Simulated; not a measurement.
# Hg3Sr3O6, PBE: a self-consistent calculation at fixed positions

Program: an electronic-structure code (development build), plane waves with its own PAW datasets. The cell is a slab in vacuum. It was generated, and needn't be a real material.

## Input

Lengths are in Å, energies in eV and positions fractional. Keys for the starting density, mixing and convergence are left out.

```yaml
crystal:
  lattice:
    - [19.223385, 0.0, 0.0]
    - [0.00762, -3.902398, 0.0]
    - [0.0, 0.0, 11.29008]
  atoms:
    - { symbol: Hg, position: [0.664764, 0.591004, 0.272833] }
    - { symbol: Hg, position: [0.333989, 0.112303, 0.161989] }
    - { symbol: Hg, position: [0.003537, 0.608974, 0.039759] }
    - { symbol: Sr, position: [0.166644, 0.554148, 0.257267] }
    - { symbol: Sr, position: [0.838767, 0.124158, 0.16529] }
    - { symbol: Sr, position: [0.49871, 0.544502, 0.03552] }
    - { symbol: O, position: [0.098644, 0.559379, 0.038171] }
    - { symbol: O, position: [0.768461, 0.575439, 0.25707] }
    - { symbol: O, position: [0.442213, 0.121123, 0.154915] }
    - { symbol: O, position: [0.904559, 0.589302, 0.022102] }
    - { symbol: O, position: [0.23053, 0.146795, 0.156793] }
    - { symbol: O, position: [0.572659, 0.532032, 0.287166] }
kpoints:
  mp_grid: { grid: [1, 5, 1], shift: [0.5, 0.0, 0.0] }
magnetization:
  spin_polarized: false
scf:
  occupations: { method: fermi_dirac }
  lower_state_search: "off"
hamiltonian:
  pseudopotentials: { kind: paw }
  xc: pbe
basis:
  ecutwfc: 420
```

## Result

- Free energy: -55471.4241 eV per cell, -4622.6187 eV per atom (its zero depends on the PAW datasets)
- Energy extrapolated to zero smearing: -55471.3017 eV per cell
- Valence electrons: 126
- k-points at the start of the run: 3
- Spin: not polarised

Electrons near each atom are the smooth valence density's integral over a sphere (radii in Å: Hg 1.40, Sr 1.40, O 0.95). The spheres may overlap, only waves up to 11 Å⁻¹ are summed, and the values aren't ionic charges.

| Atom | Electrons |
|---|---|
| Hg 1 | 19.09 |
| Hg 2 | 18.68 |
| Hg 3 | 19.12 |
| Sr 4 | 8.01 |
| Sr 5 | 7.96 |
| Sr 6 | 7.97 |
| O 7 | 5.57 |
| O 8 | 5.58 |
| O 9 | 5.50 |
| O 10 | 5.57 |
| O 11 | 5.56 |
| O 12 | 5.59 |

Long-wave Fourier components of the smooth valence density, as its integral over the cell times exp(-iG·r), in electrons:

| h k l | d, Å | Re | Im |
|---|---|---|---|
| 1 0 0 | 19.223 | 0.30 | -0.26 |
| 0 0 1 | 11.290 | 56.0 | -83.2 |
| 1 0 1 | 9.735 | 19.2 | 0.67 |
| 1 0 -1 | 9.735 | 14.4 | -26.4 |
| 2 0 0 | 9.612 | 1.64 | -1.46 |
| 2 0 1 | 7.319 | 18.2 | 36.2 |
| 2 0 -1 | 7.319 | 28.1 | -3.27 |
| 3 0 0 | 6.408 | 18.2 | 0.39 |
| 0 0 2 | 5.645 | -18.1 | -39.8 |
| 3 0 1 | 5.573 | 7.55 | -14.3 |
| 3 0 -1 | 5.573 | 6.77 | 10.8 |
| 1 0 2 | 5.416 | 8.38 | -13.6 |
| 1 0 -2 | 5.416 | 50.0 | -5.08 |
| 2 0 2 | 4.868 | 68.7 | 9.20 |

This state isn't known to be the ground state.
